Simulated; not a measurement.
# KF3Co, PBE: a self-consistent calculation at fixed positions

Program: an electronic-structure code (development build), plane waves with its own PAW datasets. The cell is strained, with displaced atoms. It was generated, and needn't be a real material.

## Input

Lengths are in Å, energies in eV and positions fractional. Keys for the starting density, mixing and convergence are left out.

```yaml
crystal:
  lattice:
    - [4.028075, 0.007106, 0.045289]
    - [0.007106, 3.96753, -0.016531]
    - [0.045289, -0.016531, 3.879998]
  atoms:
    - { symbol: K, position: [0.983295, 0.988324, 0.984465] }
    - { symbol: F, position: [0.002029, 0.506613, 0.483242] }
    - { symbol: F, position: [0.503118, 0.998093, 0.44611] }
    - { symbol: F, position: [0.510873, 0.494948, 0.024839] }
    - { symbol: Co, position: [0.493029, 0.477161, 0.434216] }
kpoints:
  mp_grid: { grid: [5, 5, 5], shift: [0.5, 0.5, 0.5] }
magnetization:
  spin_polarized: false
scf:
  occupations: { method: fermi_dirac }
  lower_state_search: "off"
hamiltonian:
  pseudopotentials: { kind: paw }
  xc: pbe
basis:
  ecutwfc: 420
```

## Result

- Free energy: -9089.4587 eV per cell, -1817.8917 eV per atom (its zero depends on the PAW datasets)
- Energy extrapolated to zero smearing: -9089.4057 eV per cell
- Valence electrons: 47
- k-points at the start of the run: 63
- Spin: not polarised

Electrons near each atom are the smooth valence density's integral over a sphere (radii in Å: K 1.40, F 0.96, Co 1.39). The spheres may overlap, only waves up to 11 Å⁻¹ are summed, and the values aren't ionic charges.

| Atom | Electrons |
|---|---|
| K 1 | 7.87 |
| F 2 | 6.72 |
| F 3 | 6.74 |
| F 4 | 6.90 |
| Co 5 | 17.94 |

Long-wave Fourier components of the smooth valence density, as its integral over the cell times exp(-iG·r), in electrons:

| h k l | d, Å | Re | Im |
|---|---|---|---|
| 1 0 0 | 4.027 | -13.9 | 0.51 |
| 0 1 0 | 3.967 | -13.7 | -1.40 |
| 0 0 1 | 3.879 | -12.4 | -8.60 |
| 1 1 0 | 2.832 | 11.3 | 3.25 |
| 1 0 1 | 2.826 | 10.1 | 8.71 |
| 1 -1 0 | 2.821 | 11.5 | -1.58 |
| 0 1 -1 | 2.785 | 11.4 | -3.41 |
| 1 0 -1 | 2.762 | 10.3 | -6.00 |
| 0 1 1 | 2.762 | 9.88 | 6.35 |
| 1 -1 1 | 2.306 | 6.80 | -2.04 |
| 1 1 1 | 2.298 | 8.11 | -4.26 |
| 1 1 -1 | 2.276 | 6.47 | 0.99 |
| 1 -1 -1 | 2.258 | 7.55 | 3.29 |
| 2 0 0 | 2.014 | 24.5 | 0.65 |

This state isn't known to be the ground state.
